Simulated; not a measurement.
# Fe2Cr4O8, PBE +U: a self-consistent calculation at fixed positions

Program: an electronic-structure code (development build), plane waves with its own PAW datasets. The cell is strained, with displaced atoms. It was generated, and needn't be a real material.

## Input

Lengths are in Å, energies in eV and positions fractional. Keys for the starting density, mixing and convergence are left out.

```yaml
crystal:
  lattice:
    - [-0.183128, 4.291773, 4.294868]
    - [4.087112, -0.135385, 4.247126]
    - [4.060453, 4.217372, -0.108727]
  atoms:
    - { symbol: Fe, position: [0.135509, 0.128473, 0.122365] }
    - { symbol: Fe, position: [0.85607, 0.857555, 0.902634] }
    - { symbol: Cr, position: [0.547135, 0.504056, 0.433357] }
    - { symbol: Cr, position: [0.967044, 0.526899, 0.489848] }
    - { symbol: Cr, position: [0.510501, 0.513119, 0.958351] }
    - { symbol: Cr, position: [0.458011, 0.028722, 0.518222] }
    - { symbol: O, position: [0.276175, 0.261753, 0.265362] }
    - { symbol: O, position: [0.258426, 0.770221, 0.767835] }
    - { symbol: O, position: [0.261639, 0.248155, 0.758807] }
    - { symbol: O, position: [0.711166, 0.324238, 0.753442] }
    - { symbol: O, position: [0.694755, 0.325262, 0.21263] }
    - { symbol: O, position: [0.761652, 0.751108, 0.746579] }
    - { symbol: O, position: [0.247147, 0.701093, 0.284906] }
    - { symbol: O, position: [0.756577, 0.733668, 0.249794] }
kpoints:
  mp_grid: { grid: [4, 4, 4], shift: [0.0, 0.5, 0.0] }
magnetization:
  spin_polarized: true
scf:
  occupations: { method: fermi_dirac }
hamiltonian:
  pseudopotentials: { kind: paw }
  xc: pbe
  hubbard:
    projectors: all-electron-ortho-atomic
    sites:
      - { species: Cr, l: d, u_eff: 6.0 }
      - { species: Fe, l: d, u_eff: 4.77 }
basis:
  ecutwfc: 420
```

## Result

- Free energy: -26993.7850 eV per cell, -1928.1275 eV per atom (its zero depends on the PAW datasets)
- Energy extrapolated to zero smearing: -26993.7850 eV per cell
- Valence electrons: 136
- k-points at the start of the run: 32
- Spin: collinear
- Total spin moment of the cell: about -8.0 μB

Electrons near each atom are the smooth valence density's integral over a sphere (radii in Å: Fe 1.40, Cr 1.40, O 0.95). The spheres may overlap, only waves up to 11 Å⁻¹ are summed, and the values aren't ionic charges. The spin moments are the program's own, from other spheres that don't overlap.

| Atom | Electrons | Spin moment, μB |
|---|---|---|
| Fe 1 | 15.68 | -3.10 |
| Fe 2 | 16.62 | -2.92 |
| Cr 3 | 14.33 | 2.13 |
| Cr 4 | 13.70 | -2.55 |
| Cr 5 | 14.72 | 2.04 |
| Cr 6 | 13.64 | -2.52 |
| O 7 | 5.77 | 0.02 |
| O 8 | 5.72 | 0.01 |
| O 9 | 5.75 | 0.01 |
| O 10 | 5.90 | -0.01 |
| O 11 | 5.88 | 0.00 |
| O 12 | 5.83 | -0.01 |
| O 13 | 5.73 | -0.02 |
| O 14 | 5.90 | -0.01 |

Long-wave Fourier components of the smooth valence density, as its integral over the cell times exp(-iG·r), in electrons:

| h k l | d, Å | Re | Im |
|---|---|---|---|
| 1 0 0 | 5.049 | -9.15 | 3.46 |
| 0 1 0 | 4.971 | -12.0 | 2.85 |
| 0 0 1 | 4.928 | -0.89 | -2.42 |
| 1 1 1 | 4.763 | 7.02 | 0.54 |
| 1 1 0 | 4.323 | -5.02 | -6.19 |
| 1 0 1 | 4.318 | -0.09 | 0.58 |
| 0 1 1 | 4.159 | 0.22 | 5.88 |
| 0 1 -1 | 3.079 | 21.9 | -3.91 |
| 1 -1 0 | 3.073 | 26.7 | -17.5 |
| 1 0 -1 | 3.055 | 19.6 | 2.41 |
| 2 1 1 | 3.031 | -24.0 | -4.14 |
| 1 2 1 | 2.943 | -23.3 | -1.79 |
| 1 1 2 | 2.924 | -23.6 | 8.97 |
| 1 -1 1 | 2.634 | 31.5 | 4.27 |

This state isn't known to be the ground state.
